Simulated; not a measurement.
# SbSCa3, a composed functional: a self-consistent calculation at fixed positions

Program: an electronic-structure code (development build), plane waves with its own PAW datasets. The cell is a known structure type with other elements put in, at an estimated volume. It was generated, and needn't be a real material.

## Input

Lengths are in Å, energies in eV and positions fractional. Keys for the starting density, mixing and convergence are left out.

```yaml
crystal:
  lattice:
    - [4.983777, 0.0, 0.0]
    - [0.0, 4.983777, 0.0]
    - [0.0, 0.0, 4.983777]
  atoms:
    - { symbol: Sb, position: [0.5, 0.5, 0.5] }
    - { symbol: S, position: [0.0, 0.0, 0.0] }
    - { symbol: Ca, position: [0.0, 0.5, 0.5] }
    - { symbol: Ca, position: [0.5, 0.0, 0.5] }
    - { symbol: Ca, position: [0.5, 0.5, 0.0] }
kpoints:
  mp_grid: { grid: [2, 2, 2], shift: [0, 0, 0] }
magnetization:
  spin_polarized: false
scf:
  occupations: { method: fermi_dirac }
hamiltonian:
  pseudopotentials: { kind: paw }
  xc:
    exchange: pbe
    correlation: pbe
    exx: [{ coeff: 0.243, omega: 0.632 }, { coeff: 0.031 }]
basis:
  ecutwfc: 420
```

## Result

The hybrid ran on the mesh above. Its free energy and density were then corrected to a 4×4×4 mesh, by adding the change that a PBE run showed between the two meshes.

- Free energy: -12841.3647 eV per cell, -2568.2729 eV per atom (its zero depends on the PAW datasets)
- Valence electrons: 51
- k-points at the start of the run: 4
- Spin: not polarised

Electrons near each atom are the smooth valence density's integral over a sphere (radii in Å: Sb 1.40, S 1.32, Ca 1.40). The spheres may overlap, only waves up to 11 Å⁻¹ are summed, and the values aren't ionic charges.

| Atom | Electrons |
|---|---|
| Sb 1 | 14.10 |
| S 2 | 5.10 |
| Ca 3 | 8.83 |
| Ca 4 | 8.83 |
| Ca 5 | 8.83 |

Long-wave Fourier components of the smooth valence density, as its integral over the cell times exp(-iG·r), in electrons:

| h k l | d, Å | Re | Im |
|---|---|---|---|
| 0 0 1 | 4.984 | -15.5 | 0.00 |
| 0 1 0 | 4.984 | -15.5 | 0.00 |
| 1 0 0 | 4.984 | -15.5 | 0.00 |
| 0 1 1 | 3.524 | 7.37 | 0.00 |
| 0 1 -1 | 3.524 | 7.37 | 0.00 |
| 1 0 1 | 3.524 | 7.37 | 0.00 |
| 1 0 -1 | 3.524 | 7.37 | 0.00 |
| 1 1 0 | 3.524 | 7.37 | 0.00 |
| 1 -1 0 | 3.524 | 7.37 | 0.00 |
| 1 1 1 | 2.877 | 10.1 | 0.00 |
| 1 1 -1 | 2.877 | 10.1 | 0.00 |
| 1 -1 1 | 2.877 | 10.1 | 0.00 |
| 1 -1 -1 | 2.877 | 10.1 | 0.00 |
| 0 0 2 | 2.492 | 23.3 | 0.00 |

This state isn't known to be the ground state.
